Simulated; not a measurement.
# AlGaCo2N, RPBE: a self-consistent calculation at fixed positions

Program: an electronic-structure code (development build), plane waves with its own PAW datasets. The cell is a crystal's, with a point defect. It was generated, and needn't be a real material.

## Input

Lengths are in Å, energies in eV and positions fractional. Keys for the starting density, mixing and convergence are left out.

```yaml
crystal:
  lattice:
    - [0.02667, 2.971293, 3.082624]
    - [3.168094, -0.049519, 3.158813]
    - [3.144162, 3.023551, -0.025588]
  atoms:
    - { symbol: Al, position: [0.487288, 0.50201, 0.535455] }
    - { symbol: Ga, position: [0.030674, 0.009668, 0.962841] }
    - { symbol: Co, position: [0.24813, 0.272691, 0.258287] }
    - { symbol: Co, position: [0.742908, 0.720744, 0.750861] }
    - { symbol: "N", position: [0.471179, 0.532841, 0.137736] }
kpoints:
  mp_grid: { grid: [5, 5, 5], shift: [0.0, 0.0, 0.5] }
magnetization:
  spin_polarized: false
scf:
  occupations: { method: fermi_dirac }
  lower_state_search: "off"
hamiltonian:
  pseudopotentials: { kind: paw }
  xc: rpbe
basis:
  ecutwfc: 420
```

## Result

- Free energy: -14974.3805 eV per cell, -2994.8761 eV per atom (its zero depends on the PAW datasets)
- Energy extrapolated to zero smearing: -14974.3190 eV per cell
- Valence electrons: 55
- k-points at the start of the run: 63
- Spin: not polarised

Electrons near each atom are the smooth valence density's integral over a sphere (radii in Å: Al 1.40, Ga 1.40, Co 1.39, N 1.02). The spheres may overlap, only waves up to 11 Å⁻¹ are summed, and the values aren't ionic charges.

| Atom | Electrons |
|---|---|
| Al 1 | 2.94 |
| Ga 2 | 12.23 |
| Co 3 | 17.60 |
| Co 4 | 17.60 |
| N 5 | 5.62 |

Long-wave Fourier components of the smooth valence density, as its integral over the cell times exp(-iG·r), in electrons:

| h k l | d, Å | Re | Im |
|---|---|---|---|
| 0 1 0 | 3.635 | 0.79 | 0.09 |
| 0 0 1 | 3.599 | 10.5 | -0.35 |
| 1 1 1 | 3.557 | 16.8 | -2.86 |
| 1 0 0 | 3.517 | 4.64 | -2.62 |
| 0 1 1 | 3.143 | -17.3 | 4.74 |
| 1 1 0 | 3.132 | -12.4 | -3.65 |
| 1 0 1 | 3.021 | -18.3 | 2.51 |
| 1 2 1 | 2.236 | 25.9 | 2.42 |
| 0 1 -1 | 2.211 | 25.7 | -2.73 |
| 1 0 -1 | 2.201 | 26.2 | -4.08 |
| 1 1 2 | 2.179 | 26.6 | -0.99 |
| 1 -1 0 | 2.176 | 29.8 | 0.14 |
| 2 1 1 | 2.139 | 25.0 | 1.02 |
| 1 2 0 | 1.909 | 10.9 | -1.13 |

This state isn't known to be the ground state.
